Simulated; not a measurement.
# CuO2Ca2Cl2, r2SCAN: a self-consistent calculation at fixed positions

Program: an electronic-structure code (development build), plane waves with its own PAW datasets. The cell matches entry 2002174 of the Crystallography Open Database, at 0.977 times its volume per atom.

## Input

Lengths are in Å, energies in eV and positions fractional. Keys for the starting density, mixing and convergence are left out.

```yaml
crystal:
  lattice:
    - [-1.91826453, 1.91826453, 7.43042197]
    - [1.91826453, -1.91826453, 7.43042197]
    - [1.91826453, 1.91826453, -7.43042197]
  atoms:
    - { symbol: Cu, position: [0.0, 0.0, 0.0], spin: 1.0 }
    - { symbol: O, position: [0.5, 0.0, 0.5] }
    - { symbol: O, position: [0.0, 0.5, 0.5] }
    - { symbol: Ca, position: [0.3957, 0.3957, 0.0] }
    - { symbol: Ca, position: [0.6043, 0.6043, 0.0] }
    - { symbol: Cl, position: [0.1826, 0.1826, 0.0] }
    - { symbol: Cl, position: [0.8174, 0.8174, 0.0] }
kpoints:
  mp_grid: { grid: [5, 5, 7], shift: [0.5, 0.5, 0.5] }
magnetization:
  spin_polarized: true
scf:
  occupations: { method: gaussian, width: 0.0219 }
hamiltonian:
  pseudopotentials: { kind: paw }
  xc: r2scan
total_charge: -1
basis:
  ecutwfc: 500
```

## Result

- Free energy: -13578.7038 eV per cell, -1939.8148 eV per atom (its zero depends on the PAW datasets)
- Energy extrapolated to zero smearing: -13578.7036 eV per cell
- Valence electrons: 66
- k-points at the start of the run: 54
- Spin: collinear, with every site's spin moment under 0.01 μB

Electrons near each atom are the smooth valence density's integral over a sphere (radii in Å: Cu 1.40, O 0.95, Ca 1.40, Cl 1.28). The spheres may overlap, only waves up to 11 Å⁻¹ are summed, and the values aren't ionic charges.

| Atom | Electrons |
|---|---|
| Cu 1 | 19.67 |
| O 2 | 5.79 |
| O 3 | 5.79 |
| Ca 4 | 8.58 |
| Ca 5 | 8.58 |
| Cl 6 | 6.35 |
| Cl 7 | 6.35 |

Long-wave Fourier components of the smooth valence density, as its integral over the cell times exp(-iG·r), in electrons:

| h k l | d, Å | Re | Im |
|---|---|---|---|
| 1 1 -1 | 7.430 | 26.0 | 0.00 |
| 2 2 -2 | 3.715 | 13.6 | 0.00 |
| 0 1 0 | 3.715 | 9.13 | 0.00 |
| 0 1 -1 | 3.715 | 9.13 | 0.00 |
| 1 0 0 | 3.715 | 9.13 | 0.00 |
| 1 0 -1 | 3.715 | 9.13 | 0.00 |
| 1 2 -1 | 3.033 | 12.1 | 0.00 |
| 1 2 -2 | 3.033 | 12.1 | 0.00 |
| 2 1 -1 | 3.033 | 12.1 | 0.00 |
| 2 1 -2 | 3.033 | 12.1 | 0.00 |
| 1 -1 0 | 2.713 | 21.8 | 0.00 |
| 0 0 1 | 2.713 | 21.8 | 0.00 |
| 0 2 -1 | 2.548 | 4.33 | 0.00 |
| 1 1 0 | 2.548 | 4.33 | 0.00 |

This state isn't known to be the ground state.
